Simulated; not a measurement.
# Pt3Ca3Pb3, PBE: a self-consistent calculation at fixed positions

Program: an electronic-structure code (development build), plane waves with its own PAW datasets. The cell is a known structure type with other elements put in, then strained and with its atoms displaced. It was generated, and needn't be a real material.

## Input

Lengths are in Å, energies in eV and positions fractional. Keys for the starting density, mixing and convergence are left out.

```yaml
crystal:
  lattice:
    - [7.831657, -0.011711, 0.00833]
    - [-3.92597, 6.767547, -0.02741]
    - [0.004123, -0.013285, 3.882234]
  atoms:
    - { symbol: Pt, position: [0.32394, 0.674352, 0.994875] }
    - { symbol: Pt, position: [0.659493, 0.33366, 0.012524] }
    - { symbol: Ca, position: [0.596447, 0.99726, 0.515807] }
    - { symbol: Ca, position: [0.393143, 0.38946, 0.504207] }
    - { symbol: Ca, position: [0.999626, 0.596718, 0.492887] }
    - { symbol: Pb, position: [0.26264, 0.002018, 0.97666] }
    - { symbol: Pb, position: [0.740816, 0.738633, 0.995903] }
    - { symbol: Pb, position: [0.993474, 0.250129, 0.960375] }
    - { symbol: Pt, position: [0.976567, 0.982854, 0.496223] }
kpoints:
  mp_grid: { grid: [3, 3, 5], shift: [0.5, 0.0, 0.5] }
magnetization:
  spin_polarized: false
scf:
  occupations: { method: fermi_dirac, width: 0.0469 }
  lower_state_search: "off"
hamiltonian:
  pseudopotentials: { kind: paw }
  xc: pbe
basis:
  ecutwfc: 420
```

## Result

- Free energy: -78744.5359 eV per cell, -8749.3929 eV per atom (its zero depends on the PAW datasets)
- Energy extrapolated to zero smearing: -78744.5168 eV per cell
- Valence electrons: 126
- k-points at the start of the run: 23
- Spin: not polarised

Electrons near each atom are the smooth valence density's integral over a sphere (radii in Å: Pt 1.40, Ca 1.40, Pb 1.40). The spheres may overlap, only waves up to 11 Å⁻¹ are summed, and the values aren't ionic charges.

| Atom | Electrons |
|---|---|
| Pt 1 | 16.94 |
| Pt 2 | 16.95 |
| Ca 3 | 8.53 |
| Ca 4 | 8.49 |
| Ca 5 | 8.52 |
| Pb 6 | 12.15 |
| Pb 7 | 12.19 |
| Pb 8 | 12.16 |
| Pt 9 | 17.12 |

Long-wave Fourier components of the smooth valence density, as its integral over the cell times exp(-iG·r), in electrons:

| h k l | d, Å | Re | Im |
|---|---|---|---|
| 1 -1 0 | 6.786 | 4.51 | -0.94 |
| 1 0 0 | 6.768 | 5.24 | 1.63 |
| 0 1 0 | 6.761 | 6.69 | 1.51 |
| 2 -1 0 | 3.916 | 20.2 | 11.7 |
| 1 -2 0 | 3.912 | 20.8 | -2.39 |
| 1 1 0 | 3.902 | 19.8 | -1.59 |
| 0 0 1 | 3.882 | 20.8 | 3.55 |
| 2 -2 0 | 3.393 | 3.27 | -0.88 |
| 2 0 0 | 3.384 | 0.64 | 3.52 |
| 0 2 0 | 3.381 | -0.20 | 2.35 |
| 1 -1 1 | 3.377 | -15.9 | -1.74 |
| 0 1 -1 | 3.377 | -13.2 | -2.49 |
| 1 0 -1 | 3.370 | -15.0 | -2.77 |
| 1 0 1 | 3.365 | -11.3 | -0.59 |

This state isn't known to be the ground state.
